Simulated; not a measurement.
# SbNi2Na3O6, a composed functional: a self-consistent calculation at fixed positions

Program: an electronic-structure code (development build), plane waves with its own PAW datasets. The cell is a known structure type with other elements put in, at an estimated volume. It was generated, and needn't be a real material.

## Input

Lengths are in Å, energies in eV and positions fractional. Keys for the starting density, mixing and convergence are left out.

```yaml
crystal:
  lattice:
    - [2.66610102, 4.61380812, 0.0]
    - [2.66610102, -4.61380812, 0.0]
    - [1.7828292, 0.0, -5.37817322]
  atoms:
    - { symbol: Sb, position: [0.0, 0.0, 0.0] }
    - { symbol: Ni, position: [0.6675, 0.3325, 0.0] }
    - { symbol: Ni, position: [0.3325, 0.6675, 0.0] }
    - { symbol: Na, position: [0.5, 0.5, 0.5] }
    - { symbol: Na, position: [0.8315, 0.1685, 0.5] }
    - { symbol: Na, position: [0.1685, 0.8315, 0.5] }
    - { symbol: O, position: [0.6185, 0.9303, 0.2103] }
    - { symbol: O, position: [0.0697, 0.3815, 0.7897] }
    - { symbol: O, position: [0.3815, 0.0697, 0.7897] }
    - { symbol: O, position: [0.9303, 0.6185, 0.2103] }
    - { symbol: O, position: [0.7499, 0.7499, 0.8031] }
    - { symbol: O, position: [0.2501, 0.2501, 0.1969] }
kpoints:
  mp_grid: { grid: [4, 4, 4], shift: [0.0, 0.0, 0.5] }
magnetization:
  spin_polarized: false
scf:
  occupations: { method: fermi_dirac }
  lower_state_search: "off"
hamiltonian:
  pseudopotentials: { kind: paw }
  xc: { exchange: rpbe, correlation: pbe }
basis:
  ecutwfc: 420
```

## Result

- Free energy: -26064.1518 eV per cell, -2172.0126 eV per atom (its zero depends on the PAW datasets)
- Energy extrapolated to zero smearing: -26063.9511 eV per cell
- Valence electrons: 114
- k-points at the start of the run: 20
- Spin: not polarised

Electrons near each atom are the smooth valence density's integral over a sphere (radii in Å: Sb 1.40, Ni 1.38, Na 1.40, O 0.95). The spheres may overlap, only waves up to 11 Å⁻¹ are summed, and the values aren't ionic charges.

| Atom | Electrons |
|---|---|
| Sb 1 | 13.99 |
| Ni 2 | 17.56 |
| Ni 3 | 17.56 |
| Na 4 | 8.51 |
| Na 5 | 8.50 |
| Na 6 | 8.50 |
| O 7 | 5.71 |
| O 8 | 5.71 |
| O 9 | 5.71 |
| O 10 | 5.71 |
| O 11 | 5.72 |
| O 12 | 5.72 |

Long-wave Fourier components of the smooth valence density, as its integral over the cell times exp(-iG·r), in electrons:

| h k l | d, Å | Re | Im |
|---|---|---|---|
| 0 0 1 | 5.378 | 29.9 | 0.00 |
| 1 -1 0 | 4.614 | -2.29 | 0.00 |
| 0 1 0 | 4.438 | -2.57 | 0.00 |
| 1 0 0 | 4.438 | -2.57 | 0.00 |
| 0 1 1 | 4.008 | -2.52 | 0.00 |
| 1 0 1 | 4.008 | -2.52 | 0.00 |
| 1 -1 1 | 3.502 | -3.31 | 0.00 |
| 1 -1 -1 | 3.502 | -3.31 | 0.00 |
| 0 1 -1 | 3.036 | -5.31 | 0.00 |
| 1 0 -1 | 3.036 | -5.31 | 0.00 |
| 0 0 2 | 2.689 | 31.3 | 0.00 |
| 0 1 2 | 2.646 | -6.84 | 0.00 |
| 1 0 2 | 2.646 | -6.84 | 0.00 |
| 1 1 1 | 2.631 | 12.5 | 0.00 |

This state isn't known to be the ground state.
